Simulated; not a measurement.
# Bi2Pt2P2, PBE: a self-consistent calculation at fixed positions

Program: an electronic-structure code (development build), plane waves with its own PAW datasets. The cell is a known structure type with other elements put in, then strained and with its atoms displaced. It was generated, and needn't be a real material.

## Input

Lengths are in Å, energies in eV and positions fractional. Keys for the starting density, mixing and convergence are left out.

```yaml
crystal:
  lattice:
    - [3.9975, 0.053505, 0.087719]
    - [0.053505, 4.058418, -0.031363]
    - [0.145668, -0.052081, 6.893943]
  atoms:
    - { symbol: Bi, position: [0.967024, 0.528817, 0.207783] }
    - { symbol: Bi, position: [0.499272, 0.949411, 0.790742] }
    - { symbol: Pt, position: [0.938915, 0.001052, 0.005784] }
    - { symbol: Pt, position: [0.522621, 0.509557, 0.991115] }
    - { symbol: P, position: [0.067808, 0.460564, 0.685144] }
    - { symbol: P, position: [0.486964, 0.986386, 0.340149] }
kpoints:
  mp_grid: { grid: [5, 5, 3], shift: [0.5, 0.5, 0.5] }
magnetization:
  spin_polarized: false
scf:
  occupations: { method: fermi_dirac }
  lower_state_search: "off"
hamiltonian:
  pseudopotentials: { kind: paw }
  xc: pbe
basis:
  ecutwfc: 420
```

## Result

- Free energy: -51341.4933 eV per cell, -8556.9155 eV per atom (its zero depends on the PAW datasets)
- Energy extrapolated to zero smearing: -51341.4366 eV per cell
- Valence electrons: 76
- k-points at the start of the run: 38
- Spin: not polarised

Electrons near each atom are the smooth valence density's integral over a sphere (radii in Å: Bi 1.40, Pt 1.40, P 1.39). The spheres may overlap, only waves up to 11 Å⁻¹ are summed, and the values aren't ionic charges.

| Atom | Electrons |
|---|---|
| Bi 1 | 13.44 |
| Bi 2 | 13.54 |
| Pt 3 | 17.74 |
| Pt 4 | 17.81 |
| P 5 | 4.25 |
| P 6 | 4.18 |

Long-wave Fourier components of the smooth valence density, as its integral over the cell times exp(-iG·r), in electrons:

| h k l | d, Å | Re | Im |
|---|---|---|---|
| 0 0 1 | 6.888 | 35.2 | 0.63 |
| 0 1 0 | 4.057 | -0.25 | 5.32 |
| 1 0 0 | 3.994 | -1.29 | 7.59 |
| 1 0 1 | 3.522 | 2.31 | -7.36 |
| 0 1 -1 | 3.521 | 0.05 | -10.0 |
| 0 1 1 | 3.471 | -1.00 | 13.8 |
| 0 0 2 | 3.444 | 6.10 | 0.75 |
| 1 0 -1 | 3.392 | -2.88 | 21.5 |
| 1 1 0 | 2.885 | 2.30 | -0.81 |
| 1 -1 0 | 2.808 | 3.36 | 3.48 |
| 1 1 1 | 2.680 | 18.0 | 1.48 |
| 1 0 2 | 2.666 | -0.13 | -6.19 |
| 0 1 -2 | 2.647 | 1.32 | -8.92 |
| 1 1 -1 | 2.643 | 14.2 | 0.59 |

This state isn't known to be the ground state.
